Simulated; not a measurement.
# Ta2V4, a composed functional: a self-consistent calculation at fixed positions

Program: an electronic-structure code (development build), plane waves with its own PAW datasets. The cell matches entry 1527465 of the Crystallography Open Database, at 1.030 times its volume per atom.

## Input

Lengths are in Å, energies in eV and positions fractional. Keys for the starting density, mixing and convergence are left out.

```yaml
crystal:
  lattice:
    - [0.0, 3.615742, 3.615742]
    - [3.615742, 0.0, 3.615742]
    - [3.615742, 3.615742, 0.0]
  atoms:
    - { symbol: Ta, position: [0.0, 0.0, 0.0] }
    - { symbol: Ta, position: [0.25, 0.25, 0.25] }
    - { symbol: V, position: [0.625, 0.625, 0.625] }
    - { symbol: V, position: [0.125, 0.625, 0.625] }
    - { symbol: V, position: [0.625, 0.625, 0.125] }
    - { symbol: V, position: [0.625, 0.125, 0.625] }
kpoints:
  mp_grid: { grid: [3, 3, 3], shift: [0, 0, 0] }
magnetization:
  spin_polarized: false
scf:
  occupations: { method: fermi_dirac }
hamiltonian:
  pseudopotentials: { kind: paw }
  xc:
    exchange: pbe
    correlation: pbe
    exx: [{ coeff: 0.304, omega: 0.552 }, { coeff: 0.071 }]
basis:
  ecutwfc: 420
```

## Result

The hybrid ran on the mesh above. Its free energy and density were then corrected to a 4×4×4 mesh, by adding the change that a PBE run showed between the two meshes.

- Free energy: -31508.9562 eV per cell, -5251.4927 eV per atom (its zero depends on the PAW datasets)
- Valence electrons: 78
- k-points at the start of the run: 4
- Spin: not polarised

Electrons near each atom are the smooth valence density's integral over a sphere (radii in Å: Ta 1.40, V 1.40). The spheres may overlap, only waves up to 11 Å⁻¹ are summed, and the values aren't ionic charges.

| Atom | Electrons |
|---|---|
| Ta 1 | 11.00 |
| Ta 2 | 11.00 |
| V 3 | 12.49 |
| V 4 | 12.49 |
| V 5 | 12.49 |
| V 6 | 12.49 |

Long-wave Fourier components of the smooth valence density, as its integral over the cell times exp(-iG·r), in electrons:

| h k l | d, Å | Re | Im |
|---|---|---|---|
| 0 0 1 | 4.175 | -5.44 | 5.44 |
| 0 1 0 | 4.175 | -5.44 | 5.44 |
| 1 0 0 | 4.175 | -5.44 | 5.44 |
| 1 1 1 | 4.175 | -5.44 | -5.44 |
| 0 1 -1 | 2.557 | 10.4 | 0.00 |
| 1 0 -1 | 2.557 | 10.4 | 0.00 |
| 1 1 2 | 2.557 | 10.4 | 0.00 |
| 1 2 1 | 2.557 | 10.4 | 0.00 |
| 1 -1 0 | 2.557 | 10.4 | 0.00 |
| 2 1 1 | 2.557 | 10.4 | 0.00 |
| 0 1 2 | 2.180 | 12.7 | 12.7 |
| 0 2 1 | 2.180 | 12.7 | 12.7 |
| 1 0 2 | 2.180 | 12.7 | 12.7 |
| 1 1 -1 | 2.180 | 12.7 | -12.7 |

This state isn't known to be the ground state.
